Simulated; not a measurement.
# Ru2Mg2Lu2, r2SCAN: a self-consistent calculation at fixed positions

Program: an electronic-structure code (development build), plane waves with its own PAW datasets. The cell is a known structure type with other elements put in, at an estimated volume. It was generated, and needn't be a real material.

## Input

Lengths are in Å, energies in eV and positions fractional. Keys for the starting density, mixing and convergence are left out.

```yaml
crystal:
  lattice:
    - [2.060876, 3.569537, 0.0]
    - [-2.060876, 3.569537, 0.0]
    - [0.0, 0.0, 7.02594]
  atoms:
    - { symbol: Ru, position: [0.3333, 0.3334, 0.75] }
    - { symbol: Ru, position: [0.6666, 0.6667, 0.25] }
    - { symbol: Mg, position: [0.3333, 0.3334, 0.25] }
    - { symbol: Mg, position: [0.6666, 0.6667, 0.75] }
    - { symbol: Lu, position: [0.0, 0.0, 0.0] }
    - { symbol: Lu, position: [0.0, 0.0, 0.5] }
kpoints:
  mp_grid: { grid: [5, 5, 3], shift: [0.0, 0.0, 0.5] }
magnetization:
  spin_polarized: false
scf:
  occupations: { method: fermi_dirac, width: 0.0114 }
  lower_state_search: "off"
hamiltonian:
  pseudopotentials: { kind: paw }
  xc: r2scan
basis:
  ecutwfc: 500
```

## Result

- Free energy: -45120.6864 eV per cell, -7520.1144 eV per atom (its zero depends on the PAW datasets)
- Energy extrapolated to zero smearing: -45120.6849 eV per cell
- Valence electrons: 102
- k-points at the start of the run: 18
- Spin: not polarised

Electrons near each atom are the smooth valence density's integral over a sphere (radii in Å: Ru 1.40, Mg 1.40, Lu 1.40). The spheres may overlap, only waves up to 11 Å⁻¹ are summed, and the values aren't ionic charges.

| Atom | Electrons |
|---|---|
| Ru 1 | 15.46 |
| Ru 2 | 15.46 |
| Mg 3 | 9.76 |
| Mg 4 | 9.76 |
| Lu 5 | 23.05 |
| Lu 6 | 23.05 |

Long-wave Fourier components of the smooth valence density, as its integral over the cell times exp(-iG·r), in electrons:

| h k l | d, Å | Re | Im |
|---|---|---|---|
| 0 1 0 | 3.570 | 18.8 | 0.01 |
| 1 0 0 | 3.570 | 18.8 | -0.01 |
| 1 1 0 | 3.570 | 18.8 | 0.00 |
| 0 0 2 | 3.513 | -0.09 | 0.00 |
| 0 1 1 | 3.182 | 5.14 | 0.00 |
| 0 1 -1 | 3.182 | -5.14 | 0.00 |
| 1 0 1 | 3.182 | 5.14 | 0.00 |
| 1 0 -1 | 3.182 | -5.14 | 0.00 |
| 1 1 1 | 3.182 | -5.14 | 0.00 |
| 1 1 -1 | 3.182 | 5.14 | 0.00 |
| 0 1 2 | 2.504 | 45.0 | 0.00 |
| 0 1 -2 | 2.504 | 45.0 | 0.00 |
| 1 0 2 | 2.504 | 45.0 | 0.00 |
| 1 0 -2 | 2.504 | 45.0 | 0.00 |

This state isn't known to be the ground state.
